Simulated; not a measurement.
# Br5Pb2Sc2, a composed functional: a self-consistent calculation at fixed positions

Program: an electronic-structure code (development build), plane waves with its own PAW datasets. The cell is a crystal's, with a point defect. It was generated, and needn't be a real material.

## Input

Lengths are in Å, energies in eV and positions fractional. Keys for the starting density, mixing and convergence are left out.

```yaml
crystal:
  lattice:
    - [11.161249, -0.304926, 0.020979]
    - [-0.152463, 5.690108, 0.019821]
    - [0.010489, 0.019821, 5.48168]
  atoms:
    - { symbol: Br, position: [0.990815, 0.510308, 0.503192] }
    - { symbol: Br, position: [0.482198, 0.473806, 0.501711] }
    - { symbol: Br, position: [0.25118, 0.99926, 0.517326] }
    - { symbol: Br, position: [0.748896, 0.010805, 0.491746] }
    - { symbol: Br, position: [0.773845, 0.48318, 0.992683] }
    - { symbol: Pb, position: [0.26062, 0.487088, 0.497206] }
    - { symbol: Pb, position: [0.767648, 0.501181, 0.520605] }
    - { symbol: Sc, position: [0.997768, 0.9674, 0.022822] }
    - { symbol: Sc, position: [0.486441, 0.988463, 0.982154] }
kpoints:
  mp_grid: { grid: [2, 3, 4], shift: [0.5, 0.5, 0.0] }
magnetization:
  spin_polarized: false
scf:
  occupations: { method: fermi_dirac }
  lower_state_search: "off"
hamiltonian:
  pseudopotentials: { kind: paw }
  xc: { exchange: rpw86, correlation: pbe }
basis:
  ecutwfc: 420
```

## Result

- Free energy: -42380.1750 eV per cell, -4708.9083 eV per atom (its zero depends on the PAW datasets)
- Energy extrapolated to zero smearing: -42379.8542 eV per cell
- Valence electrons: 85
- k-points at the start of the run: 12
- Spin: not polarised

Electrons near each atom are the smooth valence density's integral over a sphere (radii in Å: Br 1.40, Pb 1.40, Sc 1.40). The spheres may overlap, only waves up to 11 Å⁻¹ are summed, and the values aren't ionic charges.

| Atom | Electrons |
|---|---|
| Br 1 | 6.16 |
| Br 2 | 6.14 |
| Br 3 | 6.07 |
| Br 4 | 6.08 |
| Br 5 | 6.15 |
| Pb 6 | 12.01 |
| Pb 7 | 12.11 |
| Sc 8 | 9.18 |
| Sc 9 | 9.18 |

Long-wave Fourier components of the smooth valence density, as its integral over the cell times exp(-iG·r), in electrons:

| h k l | d, Å | Re | Im |
|---|---|---|---|
| 1 0 0 | 11.149 | 1.53 | 5.33 |
| 0 1 0 | 5.684 | -10.5 | 0.15 |
| 2 0 0 | 5.574 | -10.1 | 9.10 |
| 0 0 1 | 5.481 | -20.9 | 1.67 |
| 1 -1 0 | 5.178 | -1.42 | -7.75 |
| 1 1 0 | 4.956 | -1.61 | -3.09 |
| 1 0 1 | 4.927 | -0.54 | 2.83 |
| 1 0 -1 | 4.911 | 1.20 | 6.61 |
| 2 -1 0 | 4.092 | 20.5 | -7.64 |
| 0 1 1 | 3.960 | 29.2 | 1.66 |
| 0 1 -1 | 3.931 | 28.8 | 4.29 |
| 2 0 1 | 3.917 | 28.6 | -3.44 |
| 2 0 -1 | 3.901 | 29.4 | -0.38 |
| 2 1 0 | 3.876 | 20.5 | -1.35 |

This state isn't known to be the ground state.
